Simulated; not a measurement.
# H4Ca8La4, RPBE: a self-consistent calculation at fixed positions

Program: an electronic-structure code (development build), plane waves with its own PAW datasets. The cell is a known structure type with other elements put in, at an estimated volume. It was generated, and needn't be a real material.

## Input

Lengths are in Å, energies in eV and positions fractional. Keys for the starting density, mixing and convergence are left out.

```yaml
crystal:
  lattice:
    - [0.0, 5.67178, 5.67178]
    - [5.67178, 0.0, 5.67178]
    - [5.67178, 5.67178, 0.0]
  atoms:
    - { symbol: H, position: [0.0, 0.0, 0.0] }
    - { symbol: H, position: [0.5, 0.0, 0.0] }
    - { symbol: H, position: [0.0, 0.0, 0.5] }
    - { symbol: H, position: [0.0, 0.5, 0.0] }
    - { symbol: Ca, position: [0.25, 0.25, 0.25] }
    - { symbol: Ca, position: [0.25, 0.75, 0.75] }
    - { symbol: Ca, position: [0.25, 0.25, 0.75] }
    - { symbol: Ca, position: [0.75, 0.25, 0.75] }
    - { symbol: Ca, position: [0.75, 0.25, 0.25] }
    - { symbol: Ca, position: [0.75, 0.75, 0.75] }
    - { symbol: Ca, position: [0.25, 0.75, 0.25] }
    - { symbol: Ca, position: [0.75, 0.75, 0.25] }
    - { symbol: La, position: [0.5, 0.5, 0.5] }
    - { symbol: La, position: [0.0, 0.5, 0.5] }
    - { symbol: La, position: [0.5, 0.5, 0.0] }
    - { symbol: La, position: [0.5, 0.0, 0.5] }
kpoints:
  mp_grid: { grid: [3, 3, 3], shift: [0.0, 0.0, 0.0] }
magnetization:
  spin_polarized: false
scf:
  occupations: { method: cold, width: 0.0367 }
  lower_state_search: "off"
hamiltonian:
  pseudopotentials: { kind: paw }
  xc: rpbe
basis:
  ecutwfc: 420
```

## Result

- Free energy: -39655.0504 eV per cell, -2478.4406 eV per atom (its zero depends on the PAW datasets)
- Energy extrapolated to zero smearing: -39655.0500 eV per cell
- Valence electrons: 128
- k-points at the start of the run: 4
- Spin: not polarised

Electrons near each atom are the smooth valence density's integral over a sphere (radii in Å: H 0.66, Ca 1.40, La 1.40). The spheres may overlap, only waves up to 11 Å⁻¹ are summed, and the values aren't ionic charges.

| Atom | Electrons |
|---|---|
| H 1 | 0.55 |
| H 2 | 0.55 |
| H 3 | 0.55 |
| H 4 | 0.55 |
| Ca 5 | 8.69 |
| Ca 6 | 8.69 |
| Ca 7 | 8.69 |
| Ca 8 | 8.69 |
| Ca 9 | 8.69 |
| Ca 10 | 8.69 |
| Ca 11 | 8.69 |
| Ca 12 | 8.69 |
| La 13 | 8.63 |
| La 14 | 8.63 |
| La 15 | 8.63 |
| La 16 | 8.63 |

Long-wave Fourier components of the smooth valence density, as its integral over the cell times exp(-iG·r), in electrons:

| h k l | d, Å | Re | Im |
|---|---|---|---|
| 0 0 1 | 6.549 | -15.7 | 0.00 |
| 0 1 0 | 6.549 | -15.7 | 0.00 |
| 1 0 0 | 6.549 | -15.7 | 0.00 |
| 1 1 1 | 6.549 | 15.7 | 0.00 |
| 0 1 -1 | 4.011 | -0.10 | 0.00 |
| 1 0 -1 | 4.011 | -0.10 | 0.00 |
| 1 1 2 | 4.011 | 0.10 | 0.00 |
| 1 -1 0 | 4.011 | -0.10 | 0.00 |
| 1 2 1 | 4.011 | 0.10 | 0.00 |
| 2 1 1 | 4.011 | 0.10 | 0.00 |
| 0 1 2 | 3.420 | -7.93 | 0.00 |
| 0 2 1 | 3.420 | -7.93 | 0.00 |
| 1 0 2 | 3.420 | -7.93 | 0.00 |
| 1 1 -1 | 3.420 | 7.93 | 0.00 |

This state isn't known to be the ground state.
